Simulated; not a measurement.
# O6ReCeBa2, PBE: a self-consistent calculation at fixed positions

Program: an electronic-structure code (development build), plane waves with its own PAW datasets. The cell is a known structure type with other elements put in, at an estimated volume. It was generated, and needn't be a real material.

## Input

Lengths are in Å, energies in eV and positions fractional. Keys for the starting density, mixing and convergence are left out.

```yaml
crystal:
  lattice:
    - [0.0, 4.18967053, 4.18967053]
    - [4.18967053, 0.0, 4.18967053]
    - [4.18967053, 4.18967053, 0.0]
  atoms:
    - { symbol: O, position: [0.75, 0.25, 0.25] }
    - { symbol: O, position: [0.25, 0.75, 0.25] }
    - { symbol: O, position: [0.25, 0.75, 0.75] }
    - { symbol: O, position: [0.75, 0.25, 0.75] }
    - { symbol: O, position: [0.25, 0.25, 0.75] }
    - { symbol: O, position: [0.75, 0.75, 0.25] }
    - { symbol: Re, position: [0.0, 0.0, 0.0] }
    - { symbol: Ce, position: [0.5, 0.5, 0.5] }
    - { symbol: Ba, position: [0.25, 0.25, 0.25] }
    - { symbol: Ba, position: [0.75, 0.75, 0.75] }
kpoints:
  mp_grid: { grid: [4, 4, 4], shift: [0.0, 0.0, 0.0] }
magnetization:
  spin_polarized: true
scf:
  occupations: { method: fermi_dirac }
hamiltonian:
  pseudopotentials: { kind: paw }
  xc: pbe
basis:
  ecutwfc: 420
```

## Result

- Free energy: -32757.1138 eV per cell, -3275.7114 eV per atom (its zero depends on the PAW datasets)
- Energy extrapolated to zero smearing: -32757.0989 eV per cell
- Valence electrons: 83
- k-points at the start of the run: 8
- Spin: collinear
- Total spin moment of the cell: about 2.9 μB

Electrons near each atom are the smooth valence density's integral over a sphere (radii in Å: O 0.95, Re 1.40, Ce 1.40, Ba 1.40). The spheres may overlap, only waves up to 11 Å⁻¹ are summed, and the values aren't ionic charges. The spin moments are the program's own, from other spheres that don't overlap.

| Atom | Electrons | Spin moment, μB |
|---|---|---|
| O 1 | 5.72 | 0.06 |
| O 2 | 5.72 | 0.06 |
| O 3 | 5.72 | 0.06 |
| O 4 | 5.72 | 0.06 |
| O 5 | 5.72 | 0.06 |
| O 6 | 5.72 | 0.06 |
| Re 7 | 13.68 | 1.40 |
| Ce 8 | 10.19 | 0.10 |
| Ba 9 | 7.38 | 0.01 |
| Ba 10 | 7.38 | 0.01 |

Long-wave Fourier components of the smooth valence density, as its integral over the cell times exp(-iG·r), in electrons:

| h k l | d, Å | Re | Im |
|---|---|---|---|
| 0 0 1 | 4.838 | 3.40 | 0.00 |
| 0 1 0 | 4.838 | 3.40 | 0.00 |
| 1 0 0 | 4.838 | 3.40 | 0.00 |
| 1 1 1 | 4.838 | 3.40 | 0.00 |
| 0 1 1 | 4.190 | 17.3 | 0.00 |
| 1 0 1 | 4.190 | 17.3 | 0.00 |
| 1 1 0 | 4.190 | 17.3 | 0.00 |
| 0 1 -1 | 2.962 | 10.2 | 0.00 |
| 1 0 -1 | 2.962 | 10.2 | 0.00 |
| 1 1 2 | 2.962 | 10.2 | 0.00 |
| 1 2 1 | 2.962 | 10.2 | 0.00 |
| 1 -1 0 | 2.962 | 10.2 | 0.00 |
| 2 1 1 | 2.962 | 10.2 | 0.00 |
| 0 1 2 | 2.526 | 3.39 | 0.00 |

This state isn't known to be the ground state. An open f shell has many self-consistent states, and a run often ends in a higher one.
